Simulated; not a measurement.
# Cd2Yb4Se7, r2SCAN: a self-consistent calculation at fixed positions

Program: an electronic-structure code (development build), plane waves with its own PAW datasets. The cell is a crystal's, with a point defect. It was generated, and needn't be a real material.

## Input

Lengths are in Å, energies in eV and positions fractional. Keys for the starting density, mixing and convergence are left out.

```yaml
crystal:
  lattice:
    - [0.047426, 5.864511, 5.935618]
    - [5.636612, 0.234933, 5.748111]
    - [5.641557, 5.681949, 0.229988]
  atoms:
    - { symbol: Cd, position: [0.001337, 0.009866, 0.982825] }
    - { symbol: Cd, position: [0.233918, 0.274167, 0.257337] }
    - { symbol: Yb, position: [0.638296, 0.618119, 0.60826], spin: 1.0 }
    - { symbol: Yb, position: [0.117043, 0.613217, 0.614899], spin: -1.0 }
    - { symbol: Yb, position: [0.610034, 0.644668, 0.150191], spin: -1.0 }
    - { symbol: Yb, position: [0.60731, 0.13985, 0.614246], spin: 1.0 }
    - { symbol: Se, position: [0.382168, 0.363666, 0.38518] }
    - { symbol: Se, position: [0.374893, 0.881349, 0.857409] }
    - { symbol: Se, position: [0.364056, 0.380511, 0.879196] }
    - { symbol: Se, position: [0.862194, 0.389695, 0.382408] }
    - { symbol: Se, position: [0.880523, 0.870935, 0.867488] }
    - { symbol: Se, position: [0.388182, 0.882405, 0.376968] }
    - { symbol: Se, position: [0.869658, 0.878477, 0.398211] }
kpoints:
  mp_grid: { grid: [3, 3, 3], shift: [0.0, 0.5, 0.0] }
magnetization:
  spin_polarized: true
scf:
  occupations: { method: fermi_dirac }
hamiltonian:
  pseudopotentials: { kind: paw }
  xc: r2scan
total_charge: 1
basis:
  ecutwfc: 500
```

## Result

- Free energy: -110132.7641 eV per cell, -8471.7511 eV per atom (its zero depends on the PAW datasets)
- Energy extrapolated to zero smearing: -110132.6084 eV per cell
- Valence electrons: 247
- k-points at the start of the run: 14
- Spin: collinear

Electrons near each atom are the smooth valence density's integral over a sphere (radii in Å: Cd 1.40, Yb 1.40, Se 1.40). The spheres may overlap, only waves up to 11 Å⁻¹ are summed, and the values aren't ionic charges. The spin moments are the program's own, from other spheres that don't overlap.

| Atom | Electrons | Spin moment, μB |
|---|---|---|
| Cd 1 | 18.68 | 0.00 |
| Cd 2 | 18.93 | 0.00 |
| Yb 3 | 22.00 | 0.57 |
| Yb 4 | 21.95 | -0.52 |
| Yb 5 | 21.97 | -0.56 |
| Yb 6 | 21.99 | 0.65 |
| Se 7 | 15.28 | 0.00 |
| Se 8 | 15.12 | 0.02 |
| Se 9 | 15.15 | 0.01 |
| Se 10 | 15.27 | 0.01 |
| Se 11 | 15.08 | -0.02 |
| Se 12 | 15.21 | -0.01 |
| Se 13 | 15.21 | 0.01 |

Long-wave Fourier components of the smooth valence density, as its integral over the cell times exp(-iG·r), in electrons:

| h k l | d, Å | Re | Im |
|---|---|---|---|
| 1 1 1 | 6.735 | -20.0 | -0.46 |
| 1 0 0 | 6.660 | -23.6 | 1.99 |
| 0 0 1 | 6.384 | -33.9 | 2.10 |
| 0 1 0 | 6.376 | -5.48 | 20.3 |
| 1 1 0 | 5.715 | -7.91 | 14.2 |
| 1 0 1 | 5.644 | 6.95 | -13.6 |
| 0 1 1 | 5.615 | 8.43 | 18.3 |
| 2 1 1 | 4.171 | 18.2 | -5.08 |
| 1 2 1 | 4.019 | 42.2 | -9.84 |
| 1 1 2 | 3.998 | 18.6 | 13.8 |
| 1 0 -1 | 3.991 | 18.5 | -12.1 |
| 1 -1 0 | 3.963 | 43.3 | 0.66 |
| 0 1 -1 | 3.877 | 43.3 | -5.09 |
| 2 2 1 | 3.518 | 58.7 | -28.3 |

This state isn't known to be the ground state.
